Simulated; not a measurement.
# Rh4N2, HSE06: a self-consistent calculation at fixed positions

Program: an electronic-structure code (development build), plane waves with its own PAW datasets. The cell is a known structure type with other elements put in, then strained and with its atoms displaced. It was generated, and needn't be a real material.

## Input

Lengths are in Å, energies in eV and positions fractional. Keys for the starting density, mixing and convergence are left out.

```yaml
crystal:
  lattice:
    - [1.364526, 2.39689, -0.015245]
    - [-1.399212, 2.416916, -0.001706]
    - [-0.037008, -1.63971, 9.936263]
  atoms:
    - { symbol: Rh, position: [0.22177, 0.361523, 0.865067], spin: 1.0 }
    - { symbol: Rh, position: [0.634654, 0.745877, 0.141042], spin: 1.0 }
    - { symbol: Rh, position: [0.109891, 0.146146, 0.370949], spin: 1.0 }
    - { symbol: Rh, position: [0.871506, 0.81199, 0.625023], spin: 1.0 }
    - { symbol: "N", position: [0.353675, 0.445574, 0.238158] }
    - { symbol: "N", position: [0.650928, 0.512889, 0.748975] }
kpoints:
  mp_grid: { grid: [5, 5, 1], shift: [0, 0, 0] }
magnetization:
  spin_polarized: true
scf:
  occupations: { method: methfessel_paxton, width: 0.217 }
hamiltonian:
  pseudopotentials: { kind: paw }
  xc: hse06
basis:
  ecutwfc: 420
```

## Result

The hybrid ran on the mesh above. Its free energy and density were then corrected to a 7×7×2 mesh, by adding the change that a PBE run showed between the two meshes.

- Free energy: -26381.1364 eV per cell, -4396.8561 eV per atom (its zero depends on the PAW datasets)
- Valence electrons: 78
- k-points at the start of the run: 13
- Spin: collinear
- Total spin moment of the cell: about 0.2 μB

Electrons near each atom are the smooth valence density's integral over a sphere (radii in Å: Rh 1.40, N 1.02). The spheres may overlap, only waves up to 11 Å⁻¹ are summed, and the values aren't ionic charges. The spin moments are the program's own, from other spheres that don't overlap.

| Atom | Electrons | Spin moment, μB |
|---|---|---|
| Rh 1 | 17.14 | 0.00 |
| Rh 2 | 17.37 | 0.00 |
| Rh 3 | 16.68 | 0.33 |
| Rh 4 | 16.80 | 0.04 |
| N 5 | 5.42 | 0.03 |
| N 6 | 5.41 | 0.00 |

Long-wave Fourier components of the smooth valence density, as its integral over the cell times exp(-iG·r), in electrons:

| h k l | d, Å | Re | Im |
|---|---|---|---|
| 0 0 1 | 9.930 | -1.34 | -0.68 |
| 0 0 2 | 4.965 | -13.6 | -0.50 |
| 0 0 3 | 3.310 | -3.56 | 1.68 |
| 0 0 4 | 2.482 | -29.1 | 1.32 |
| 0 1 0 | 2.405 | -2.39 | 2.50 |
| 1 1 -1 | 2.400 | 8.58 | 2.08 |
| 0 1 -1 | 2.379 | -9.65 | 5.68 |
| 1 1 0 | 2.373 | -15.2 | -2.03 |
| 1 0 0 | 2.372 | 5.18 | -1.27 |
| 1 0 -1 | 2.356 | -9.87 | -7.23 |
| 0 1 1 | 2.298 | -9.39 | -5.13 |
| 1 1 -2 | 2.295 | -6.30 | -0.92 |
| 1 0 1 | 2.261 | -11.6 | 2.51 |
| 0 1 -2 | 2.232 | -21.9 | 2.75 |

This state isn't known to be the ground state.
